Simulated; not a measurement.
# CoFe, LDA: a self-consistent calculation at fixed positions

Program: an electronic-structure code (development build), plane waves with its own PAW datasets. The cell is a known structure type with other elements put in, at an estimated volume, with no exact symmetry. It was generated, and needn't be a real material.

## Input

Lengths are in Å, energies in eV and positions fractional. Keys for the starting density, mixing and convergence are left out.

```yaml
crystal:
  lattice:
    - [2.776537, -0.05465378, 0.11901104]
    - [-0.02544466, 2.83892267, -0.06388976]
    - [0.00618885, -0.10860181, 2.98484981]
  atoms:
    - { symbol: Co, position: [0.012734706, 0.985145399, 0.001719185], spin: 2.61, spin_axis: [-0.28107, -0.88102, 0.38053] }
    - { symbol: Fe, position: [0.494042313, 0.504463966, 0.498036684], spin: 3.48, spin_axis: [0.57765, -0.47195, -0.66602] }
kpoints:
  mp_grid: { grid: [6, 6, 6], shift: [0.0, 0.5, 0.5] }
magnetization:
  noncollinear: true
  spin_orbit: false
scf:
  occupations: { method: fermi_dirac }
hamiltonian:
  pseudopotentials: { kind: paw }
  xc: lda
basis:
  ecutwfc: 420
```

## Result

The moments were held by a constraint that the input above leaves out: spin_locking {"lock_directions": true}.

- Free energy: -9481.9492 eV per cell, -4740.9746 eV per atom (its zero depends on the PAW datasets)
- Energy extrapolated to zero smearing: -9481.8813 eV per cell
- Valence electrons: 33
- k-points at the start of the run: 108
- Spin: spinor wavefunctions
- Total spin moment of the cell: about (1.1, -2.1, -1.2) μB

Electrons near each atom are the smooth valence density's integral over a sphere (radii in Å: Co 1.39, Fe 1.40). The spheres may overlap, only waves up to 11 Å⁻¹ are summed, and the values aren't ionic charges. The spin moments are the program's own, under a smooth weight round each atom that overlaps its neighbours', so an atom can show some of a neighbour's spin and they needn't add up to the total.

| Atom | Electrons | Spin moment (x, y, z), μB |
|---|---|---|
| Co 1 | 16.87 | -0.26, -0.95, 0.36 |
| Fe 2 | 15.85 | 1.34, -1.11, -1.55 |

Long-wave Fourier components of the smooth valence density, as its integral over the cell times exp(-iG·r), in electrons:

| h k l | d, Å | Re | Im |
|---|---|---|---|
| 0 0 1 | 2.979 | 1.18 | -0.28 |
| 0 1 0 | 2.834 | 1.14 | 1.46 |
| 1 0 0 | 2.776 | 1.16 | -1.38 |
| 0 1 -1 | 2.115 | 18.7 | 0.68 |
| 1 0 1 | 2.077 | 18.4 | -0.46 |
| 1 -1 0 | 2.010 | 17.8 | -1.10 |
| 0 1 1 | 1.996 | 17.8 | 0.65 |
| 1 0 -1 | 1.988 | 17.7 | -0.45 |
| 1 1 0 | 1.957 | 17.5 | 0.20 |
| 1 -1 1 | 1.725 | 1.03 | -2.07 |
| 1 1 -1 | 1.642 | 1.14 | 0.20 |
| 1 1 1 | 1.629 | 1.14 | -0.12 |
| 1 -1 -1 | 1.613 | 1.05 | -1.59 |
| 0 0 2 | 1.489 | 12.8 | -0.01 |
